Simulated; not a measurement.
# CaSnB2O5, revPBE: a self-consistent calculation at fixed positions

Program: an electronic-structure code (development build), plane waves with its own PAW datasets. The cell is a crystal's, with a point defect. It was generated, and needn't be a real material.

## Input

Lengths are in Å, energies in eV and positions fractional. Keys for the starting density, mixing and convergence are left out.

```yaml
crystal:
  lattice:
    - [2.432449, 4.216489, 0.000569]
    - [-2.431301, 4.215826, -0.000378]
    - [-2.430639, 1.405173, 5.370965]
  atoms:
    - { symbol: Ca, position: [0.011956, 0.982851, 0.997967] }
    - { symbol: Sn, position: [0.49558, 7.0e-05, 0.496794] }
    - { symbol: B, position: [0.24325, 0.528745, 0.72116] }
    - { symbol: B, position: [0.755859, 0.484553, 0.281819] }
    - { symbol: O, position: [0.511693, 0.210885, 0.726488] }
    - { symbol: O, position: [0.947763, 0.544677, 0.722012] }
    - { symbol: O, position: [0.49473, 0.780524, 0.268553] }
    - { symbol: O, position: [0.728479, 0.211864, 0.277438] }
    - { symbol: O, position: [0.055174, 0.457466, 0.269901] }
kpoints:
  mp_grid: { grid: [5, 5, 4], shift: [0.5, 0.5, 0.5] }
magnetization:
  spin_polarized: false
scf:
  occupations: { method: fermi_dirac }
  lower_state_search: "off"
hamiltonian:
  pseudopotentials: { kind: paw }
  xc: revpbe
basis:
  ecutwfc: 420
```

## Result

- Free energy: -11012.9270 eV per cell, -1223.6586 eV per atom (its zero depends on the PAW datasets)
- Energy extrapolated to zero smearing: -11012.9269 eV per cell
- Valence electrons: 60
- k-points at the start of the run: 50
- Spin: not polarised

Electrons near each atom are the smooth valence density's integral over a sphere (radii in Å: Ca 1.40, Sn 1.40, B 1.15, O 0.95). The spheres may overlap, only waves up to 11 Å⁻¹ are summed, and the values aren't ionic charges.

| Atom | Electrons |
|---|---|
| Ca 1 | 8.47 |
| Sn 2 | 12.58 |
| B 3 | 3.96 |
| B 4 | 5.32 |
| O 5 | 5.85 |
| O 6 | 5.86 |
| O 7 | 5.96 |
| O 8 | 5.88 |
| O 9 | 5.90 |

Long-wave Fourier components of the smooth valence density, as its integral over the cell times exp(-iG·r), in electrons:

| h k l | d, Å | Re | Im |
|---|---|---|---|
| 0 0 1 | 5.371 | -8.30 | -5.57 |
| 1 1 0 | 4.079 | -9.72 | 1.97 |
| 1 0 0 | 4.077 | -4.16 | 4.30 |
| 0 1 1 | 4.075 | 0.30 | 0.59 |
| 1 1 1 | 3.736 | 6.33 | -4.05 |
| 0 1 0 | 3.734 | 6.52 | -3.75 |
| 1 0 -1 | 3.733 | 11.7 | -2.04 |
| 1 1 -1 | 2.913 | 22.7 | 3.72 |
| 1 0 1 | 2.912 | 16.6 | -0.20 |
| 0 1 2 | 2.911 | 20.7 | 5.30 |
| 0 0 2 | 2.686 | -9.59 | 1.13 |
| 1 1 2 | 2.561 | 5.05 | 0.05 |
| 0 1 -1 | 2.560 | -2.50 | 1.89 |
| 1 0 -2 | 2.559 | 0.04 | -3.88 |

This state isn't known to be the ground state.
